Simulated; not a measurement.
# AuNiS2Bi, r2SCAN: a self-consistent calculation at fixed positions

Program: an electronic-structure code (development build), plane waves with its own PAW datasets. The cell is a crystal's, with a point defect. It was generated, and needn't be a real material.

## Input

Lengths are in Å, energies in eV and positions fractional. Keys for the starting density, mixing and convergence are left out.

```yaml
crystal:
  lattice:
    - [-0.029016, 3.855846, -0.001795]
    - [3.877931, -0.029016, 0.025098]
    - [1.882198, 1.916437, -6.912776]
  atoms:
    - { symbol: Au, position: [0.783255, 0.259156, 0.497749] }
    - { symbol: Ni, position: [0.220497, 0.703417, 0.484313] }
    - { symbol: S, position: [0.359775, 0.387964, 0.30879] }
    - { symbol: S, position: [0.690303, 0.654973, 0.700601] }
    - { symbol: Bi, position: [0.998403, 0.036993, 0.998034] }
kpoints:
  mp_grid: { grid: [5, 5, 3], shift: [0.0, 0.5, 0.0] }
magnetization:
  spin_polarized: false
scf:
  occupations: { method: fermi_dirac }
hamiltonian:
  pseudopotentials: { kind: paw }
  xc: r2scan
basis:
  ecutwfc: 500
```

## Result

- Free energy: -33229.2075 eV per cell, -6645.8415 eV per atom (its zero depends on the PAW datasets)
- Energy extrapolated to zero smearing: -33229.1403 eV per cell
- Valence electrons: 64
- k-points at the start of the run: 38
- Spin: not polarised

Electrons near each atom are the smooth valence density's integral over a sphere (radii in Å: Au 1.40, Ni 1.38, S 1.32, Bi 1.40). The spheres may overlap, only waves up to 11 Å⁻¹ are summed, and the values aren't ionic charges.

| Atom | Electrons |
|---|---|
| Au 1 | 18.28 |
| Ni 2 | 18.17 |
| S 3 | 5.76 |
| S 4 | 5.44 |
| Bi 5 | 12.54 |

Long-wave Fourier components of the smooth valence density, as its integral over the cell times exp(-iG·r), in electrons:

| h k l | d, Å | Re | Im |
|---|---|---|---|
| 0 0 1 | 6.924 | -24.5 | -1.65 |
| 0 1 0 | 3.746 | -0.52 | -1.00 |
| 0 1 1 | 3.722 | 12.3 | -1.60 |
| 1 0 1 | 3.715 | -1.79 | 1.90 |
| 1 0 0 | 3.713 | 11.6 | -0.57 |
| 0 0 2 | 3.462 | 31.3 | 3.75 |
| 0 1 -1 | 2.987 | 15.7 | -4.08 |
| 1 0 2 | 2.960 | 19.5 | -1.90 |
| 1 0 -1 | 2.958 | 8.82 | 1.55 |
| 0 1 2 | 2.951 | 5.57 | -2.16 |
| 1 -1 0 | 2.755 | -12.5 | 4.67 |
| 1 1 1 | 2.714 | -10.3 | -7.27 |
| 1 -1 1 | 2.568 | 28.2 | 0.15 |
| 1 -1 -1 | 2.551 | 26.4 | -2.78 |

This state isn't known to be the ground state.
